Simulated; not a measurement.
# PdRb2Cl6, HSE06: a self-consistent calculation at fixed positions

Program: an electronic-structure code (development build), plane waves with its own PAW datasets. The cell is strained, with displaced atoms. It was generated, and needn't be a real material.

## Input

Lengths are in Å, energies in eV and positions fractional. Keys for the starting density, mixing and convergence are left out.

```yaml
crystal:
  lattice:
    - [-0.00064, 5.080597, 5.102382]
    - [5.066212, 0.048157, 5.053585]
    - [5.071763, 5.03735, 0.042606]
  atoms:
    - { symbol: Pd, position: [0.052274, 0.990048, 0.94987] }
    - { symbol: Rb, position: [0.2352, 0.254153, 0.274217] }
    - { symbol: Rb, position: [0.793774, 0.762197, 0.693397] }
    - { symbol: Cl, position: [0.756598, 0.240882, 0.200421] }
    - { symbol: Cl, position: [0.211416, 0.756896, 0.270528] }
    - { symbol: Cl, position: [0.245525, 0.711431, 0.781436] }
    - { symbol: Cl, position: [0.77177, 0.237115, 0.780313] }
    - { symbol: Cl, position: [0.215481, 0.259364, 0.777433] }
    - { symbol: Cl, position: [0.749233, 0.818903, 0.192119] }
kpoints:
  mp_grid: { grid: [2, 2, 2], shift: [0, 0, 0] }
magnetization:
  spin_polarized: false
scf:
  occupations: { method: fermi_dirac }
hamiltonian:
  pseudopotentials: { kind: paw }
  xc: hse06
basis:
  ecutwfc: 420
```

## Result

The hybrid ran on the mesh above. Its free energy and density were then corrected to a 3×3×3 mesh, by adding the change that a PBE run showed between the two meshes.

- Free energy: -20004.9889 eV per cell, -2222.7765 eV per atom (its zero depends on the PAW datasets)
- Valence electrons: 78
- k-points at the start of the run: 8
- Spin: not polarised

Electrons near each atom are the smooth valence density's integral over a sphere (radii in Å: Pd 1.40, Rb 1.40, Cl 1.28). The spheres may overlap, only waves up to 11 Å⁻¹ are summed, and the values aren't ionic charges.

| Atom | Electrons |
|---|---|
| Pd 1 | 17.32 |
| Rb 2 | 7.44 |
| Rb 3 | 7.46 |
| Cl 4 | 6.12 |
| Cl 5 | 6.18 |
| Cl 6 | 6.21 |
| Cl 7 | 6.21 |
| Cl 8 | 6.26 |
| Cl 9 | 6.16 |

Long-wave Fourier components of the smooth valence density, as the integral over the cell of the density times exp(-iG·r), in electrons:

| h k l | d, Å | Re | Im |
|---|---|---|---|
| 1 0 0 | 5.871 | 21.3 | -4.96 |
| 1 1 1 | 5.870 | 19.9 | 0.81 |
| 0 0 1 | 5.804 | 17.8 | 4.77 |
| 0 1 0 | 5.796 | 17.7 | 0.32 |
| 0 1 1 | 5.069 | 12.4 | -0.52 |
| 1 1 0 | 5.056 | 13.1 | 1.63 |
| 1 0 1 | 5.034 | 12.7 | 3.59 |
| 2 1 1 | 3.600 | 14.0 | -3.60 |
| 1 0 -1 | 3.582 | 11.2 | -7.33 |
| 1 2 1 | 3.578 | 15.1 | -0.68 |
| 1 1 2 | 3.574 | 13.9 | 5.72 |
| 1 -1 0 | 3.570 | 12.9 | -1.30 |
| 0 1 -1 | 3.536 | 14.1 | -2.89 |
| 2 1 0 | 3.064 | 6.97 | -5.32 |

This state isn't known to be the ground state.
